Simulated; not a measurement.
# CuSmSn2, PBE: a self-consistent calculation at fixed positions

Program: an electronic-structure code (development build), plane waves with its own PAW datasets. The cell is a known structure type with other elements put in, at an estimated volume. It was generated, and needn't be a real material.

## Input

Lengths are in Å, energies in eV and positions fractional. Keys for the starting density, mixing and convergence are left out.

```yaml
crystal:
  lattice:
    - [2.1324277, 3.6934699, 0.0]
    - [-2.1324277, 3.6934699, 0.0]
    - [0.0, -2.46231326, 6.63421586]
  atoms:
    - { symbol: Cu, position: [0.0, 0.0, 0.0] }
    - { symbol: Sm, position: [0.5, 0.5, 0.5] }
    - { symbol: Sn, position: [0.108, 0.108, 0.324] }
    - { symbol: Sn, position: [0.892, 0.892, 0.676] }
kpoints:
  mp_grid: { grid: [5, 5, 3], shift: [0.5, 0.5, 0.5] }
magnetization:
  spin_polarized: true
scf:
  occupations: { method: fermi_dirac }
hamiltonian:
  pseudopotentials: { kind: paw }
  xc: pbe
basis:
  ecutwfc: 420
```

## Result

- Free energy: -26912.7929 eV per cell, -6728.1982 eV per atom (its zero depends on the PAW datasets)
- Energy extrapolated to zero smearing: -26912.6649 eV per cell
- Valence electrons: 63
- k-points at the start of the run: 24
- Spin: collinear
- Total spin moment of the cell: about 5.9 μB

Electrons near each atom are the smooth valence density's integral over a sphere (radii in Å: Cu 1.40, Sm 1.40, Sn 1.40). The spheres may overlap, only waves up to 11 Å⁻¹ are summed, and the values aren't ionic charges. The spin moments are the program's own, from other spheres that don't overlap.

| Atom | Electrons | Spin moment, μB |
|---|---|---|
| Cu 1 | 18.94 | 0.02 |
| Sm 2 | 14.30 | 5.45 |
| Sn 3 | 12.75 | 0.02 |
| Sn 4 | 12.75 | 0.02 |

Long-wave Fourier components of the smooth valence density, as the integral over the cell of the density times exp(-iG·r), in electrons:

| h k l | d, Å | Re | Im |
|---|---|---|---|
| 0 0 1 | 6.634 | -6.94 | 0.00 |
| 0 1 0 | 3.631 | 20.2 | 0.00 |
| 1 1 -1 | 3.631 | 20.2 | 0.00 |
| 1 0 0 | 3.631 | 20.2 | 0.00 |
| 0 1 -1 | 3.463 | 29.1 | 0.00 |
| 1 1 0 | 3.463 | 29.1 | 0.00 |
| 1 0 -1 | 3.463 | 29.1 | 0.00 |
| 0 0 2 | 3.317 | 14.4 | 0.00 |
| 0 1 1 | 2.966 | 8.44 | 0.00 |
| 1 1 -2 | 2.966 | 8.44 | 0.00 |
| 1 0 1 | 2.966 | 8.44 | 0.00 |
| 0 1 -2 | 2.708 | -8.40 | 0.00 |
| 1 0 -2 | 2.708 | -8.40 | 0.00 |
| 1 1 1 | 2.708 | -8.40 | 0.00 |

This state isn't known to be the ground state. An open f shell has many self-consistent states, and a run often ends in a higher one.
